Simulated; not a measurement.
# Cd4Tl4Pb4, PBE: a self-consistent calculation at fixed positions

Program: an electronic-structure code (development build), plane waves with its own PAW datasets. The cell is a known structure type with other elements put in, then strained and with its atoms displaced. It was generated, and needn't be a real material.

## Input

Lengths are in Å, energies in eV and positions fractional. Keys for the starting density, mixing and convergence are left out.

```yaml
crystal:
  lattice:
    - [7.989058, 0.151698, 0.063917]
    - [0.090625, 4.775747, -0.043103]
    - [0.066551, -0.075124, 8.497165]
  atoms:
    - { symbol: Cd, position: [0.859269, 0.773574, 0.405107] }
    - { symbol: Cd, position: [0.687655, 0.187702, 0.949809] }
    - { symbol: Cd, position: [0.333689, 0.737221, 0.065233] }
    - { symbol: Cd, position: [0.123557, 0.278281, 0.576873] }
    - { symbol: Tl, position: [0.483499, 0.725465, 0.710275] }
    - { symbol: Tl, position: [0.032623, 0.206796, 0.164878] }
    - { symbol: Tl, position: [0.975881, 0.726661, 0.766971] }
    - { symbol: Tl, position: [0.483269, 0.307874, 0.327525] }
    - { symbol: Pb, position: [0.72136, 0.692755, 0.114426] }
    - { symbol: Pb, position: [0.802952, 0.251308, 0.604841] }
    - { symbol: Pb, position: [0.177187, 0.76837, 0.400862] }
    - { symbol: Pb, position: [0.30692, 0.320561, 0.903155] }
kpoints:
  mp_grid: { grid: [3, 4, 2], shift: [0.5, 0.0, 0.5] }
magnetization:
  spin_polarized: false
scf:
  occupations: { method: fermi_dirac }
  lower_state_search: "off"
hamiltonian:
  pseudopotentials: { kind: paw }
  xc: pbe
basis:
  ecutwfc: 420
```

## Result

- Free energy: -126415.5179 eV per cell, -10534.6265 eV per atom (its zero depends on the PAW datasets)
- Energy extrapolated to zero smearing: -126415.4217 eV per cell
- Valence electrons: 188
- k-points at the start of the run: 12
- Spin: not polarised

Electrons near each atom are the smooth valence density's integral over a sphere (radii in Å: Cd 1.40, Tl 1.40, Pb 1.40). The spheres may overlap, only waves up to 11 Å⁻¹ are summed, and the values aren't ionic charges.

| Atom | Electrons |
|---|---|
| Cd 1 | 18.94 |
| Cd 2 | 18.79 |
| Cd 3 | 18.91 |
| Cd 4 | 18.92 |
| Tl 5 | 11.25 |
| Tl 6 | 11.27 |
| Tl 7 | 11.32 |
| Tl 8 | 11.23 |
| Pb 9 | 12.14 |
| Pb 10 | 12.17 |
| Pb 11 | 12.20 |
| Pb 12 | 12.22 |

Long-wave Fourier components of the smooth valence density, as its integral over the cell times exp(-iG·r), in electrons:

| h k l | d, Å | Re | Im |
|---|---|---|---|
| 0 0 1 | 8.495 | 1.38 | -1.64 |
| 1 0 0 | 7.984 | 11.4 | 0.63 |
| 1 0 1 | 5.866 | -33.2 | 0.48 |
| 1 0 -1 | 5.771 | -32.7 | 0.49 |
| 0 1 0 | 4.773 | -6.36 | 2.34 |
| 0 0 2 | 4.248 | 22.8 | -4.20 |
| 0 1 -1 | 4.194 | -16.1 | 2.12 |
| 1 1 0 | 4.167 | 7.79 | 8.65 |
| 0 1 1 | 4.129 | 18.4 | -3.80 |
| 1 -1 0 | 4.029 | 4.12 | 10.8 |
| 2 0 0 | 3.992 | -17.3 | 6.24 |
| 1 0 2 | 3.776 | -5.67 | -7.40 |
| 1 1 -1 | 3.752 | 14.9 | 2.37 |
| 1 1 1 | 3.730 | 17.2 | -3.94 |

This state isn't known to be the ground state.
